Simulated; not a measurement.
# Bi2IS4Lu, a composed functional: a self-consistent calculation at fixed positions

Program: an electronic-structure code (development build), plane waves with its own PAW datasets. The cell is a known structure type with other elements put in, then strained and with its atoms displaced. It was generated, and needn't be a real material.

## Input

Lengths are in Å, energies in eV and positions fractional. Keys for the starting density, mixing and convergence are left out.

```yaml
crystal:
  lattice:
    - [4.283212, -0.028775, 0.061381]
    - [-0.028775, 4.239038, 0.003377]
    - [0.151325, 0.008326, 10.131945]
  atoms:
    - { symbol: Bi, position: [0.503534, 0.49562, 0.746639] }
    - { symbol: Bi, position: [0.495075, 0.506356, 0.250741] }
    - { symbol: I, position: [0.992001, 0.00579, 0.505407] }
    - { symbol: S, position: [0.498963, 0.99632, 0.868444] }
    - { symbol: S, position: [0.012091, 0.515352, 0.860205] }
    - { symbol: S, position: [0.499697, 0.008433, 0.144906] }
    - { symbol: S, position: [0.010629, 0.505767, 0.136744] }
    - { symbol: Lu, position: [0.993776, 0.998407, 0.994741] }
kpoints:
  mp_grid: { grid: [4, 4, 2], shift: [0.0, 0.0, 0.5] }
magnetization:
  spin_polarized: false
scf:
  occupations: { method: fermi_dirac }
  lower_state_search: "off"
hamiltonian:
  pseudopotentials: { kind: paw }
  xc: { exchange: slater, correlation: pbe }
basis:
  ecutwfc: 420
```

## Result

- Free energy: -49095.9460 eV per cell, -6136.9933 eV per atom (its zero depends on the PAW datasets)
- Energy extrapolated to zero smearing: -49095.9376 eV per cell
- Valence electrons: 96
- k-points at the start of the run: 16
- Spin: not polarised

Electrons near each atom are the smooth valence density's integral over a sphere (radii in Å: Bi 1.40, I 1.40, S 1.32, Lu 1.40). The spheres may overlap, only waves up to 11 Å⁻¹ are summed, and the values aren't ionic charges.

| Atom | Electrons |
|---|---|
| Bi 1 | 13.01 |
| Bi 2 | 13.10 |
| I 3 | 14.96 |
| S 4 | 5.70 |
| S 5 | 5.72 |
| S 6 | 5.71 |
| S 7 | 5.67 |
| Lu 8 | 23.45 |

Long-wave Fourier components of the smooth valence density, as its integral over the cell times exp(-iG·r), in electrons:

| h k l | d, Å | Re | Im |
|---|---|---|---|
| 0 0 1 | 10.129 | 21.8 | 1.09 |
| 0 0 2 | 5.064 | 9.30 | 0.19 |
| 1 0 0 | 4.282 | 12.3 | 0.75 |
| 0 1 0 | 4.239 | 12.3 | 0.28 |
| 1 0 1 | 3.986 | 7.18 | 1.11 |
| 0 1 1 | 3.913 | 8.00 | 1.73 |
| 0 1 -1 | 3.908 | 7.45 | 0.07 |
| 1 0 -1 | 3.903 | 8.23 | -1.55 |
| 0 0 3 | 3.376 | -2.90 | 3.51 |
| 1 0 2 | 3.318 | 46.4 | 2.02 |
| 0 1 2 | 3.253 | 45.2 | 0.48 |
| 0 1 -2 | 3.247 | 46.1 | -1.19 |
| 1 0 -2 | 3.223 | 45.3 | 0.74 |
| 1 -1 0 | 3.033 | 32.5 | 1.47 |

This state isn't known to be the ground state.
